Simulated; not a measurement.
# FeGeCo2, r2SCAN: a self-consistent calculation at fixed positions

Program: an electronic-structure code (development build), plane waves with its own PAW datasets. The cell is a known structure type with other elements put in, then strained and with its atoms displaced. It was generated, and needn't be a real material.

## Input

Lengths are in Å, energies in eV and positions fractional. Keys for the starting density, mixing and convergence are left out.

```yaml
crystal:
  lattice:
    - [-0.002545, 2.72406, 2.73969]
    - [2.739011, -0.006349, 2.743494]
    - [2.716008, 2.704862, 0.016654]
  atoms:
    - { symbol: Fe, position: [0.993895, 0.006082, 0.972266] }
    - { symbol: Ge, position: [0.476551, 0.528123, 0.479378] }
    - { symbol: Co, position: [0.221475, 0.303539, 0.235343] }
    - { symbol: Co, position: [0.744368, 0.79187, 0.782581] }
kpoints:
  mp_grid: { grid: [6, 6, 6], shift: [0.0, 0.5, 0.0] }
magnetization:
  spin_polarized: false
scf:
  occupations: { method: fermi_dirac }
  lower_state_search: "off"
hamiltonian:
  pseudopotentials: { kind: paw }
  xc: r2scan
basis:
  ecutwfc: 500
```

## Result

- Free energy: -19049.4899 eV per cell, -4762.3725 eV per atom (its zero depends on the PAW datasets)
- Energy extrapolated to zero smearing: -19049.3524 eV per cell
- Valence electrons: 64
- k-points at the start of the run: 108
- Spin: not polarised

Electrons near each atom are the smooth valence density's integral over a sphere (radii in Å: Fe 1.40, Ge 1.40, Co 1.39). The spheres may overlap, only waves up to 11 Å⁻¹ are summed, and the values aren't ionic charges.

| Atom | Electrons |
|---|---|
| Fe 1 | 16.64 |
| Ge 2 | 13.90 |
| Co 3 | 17.56 |
| Co 4 | 17.71 |

Long-wave Fourier components of the smooth valence density, as the integral over the cell of the density times exp(-iG·r), in electrons:

| h k l | d, Å | Re | Im |
|---|---|---|---|
| 0 1 0 | 3.161 | 1.09 | 1.58 |
| 1 0 0 | 3.155 | 3.83 | -0.81 |
| 1 1 1 | 3.151 | -2.88 | 2.22 |
| 0 0 1 | 3.126 | 5.61 | 0.53 |
| 1 1 0 | 2.733 | -3.60 | 4.36 |
| 0 1 1 | 2.729 | -2.51 | 9.46 |
| 1 0 1 | 2.717 | -4.03 | 3.62 |
| 1 2 1 | 1.938 | 30.9 | -9.05 |
| 1 -1 0 | 1.935 | 31.7 | 10.2 |
| 2 1 1 | 1.932 | 32.6 | 0.90 |
| 1 0 -1 | 1.924 | 33.2 | 2.03 |
| 0 1 -1 | 1.923 | 32.2 | -8.20 |
| 1 1 2 | 1.917 | 31.0 | -0.90 |
| 0 2 1 | 1.652 | -0.24 | 2.79 |

This state isn't known to be the ground state. Spin polarisation was switched off, and a magnetic state may lie much lower.
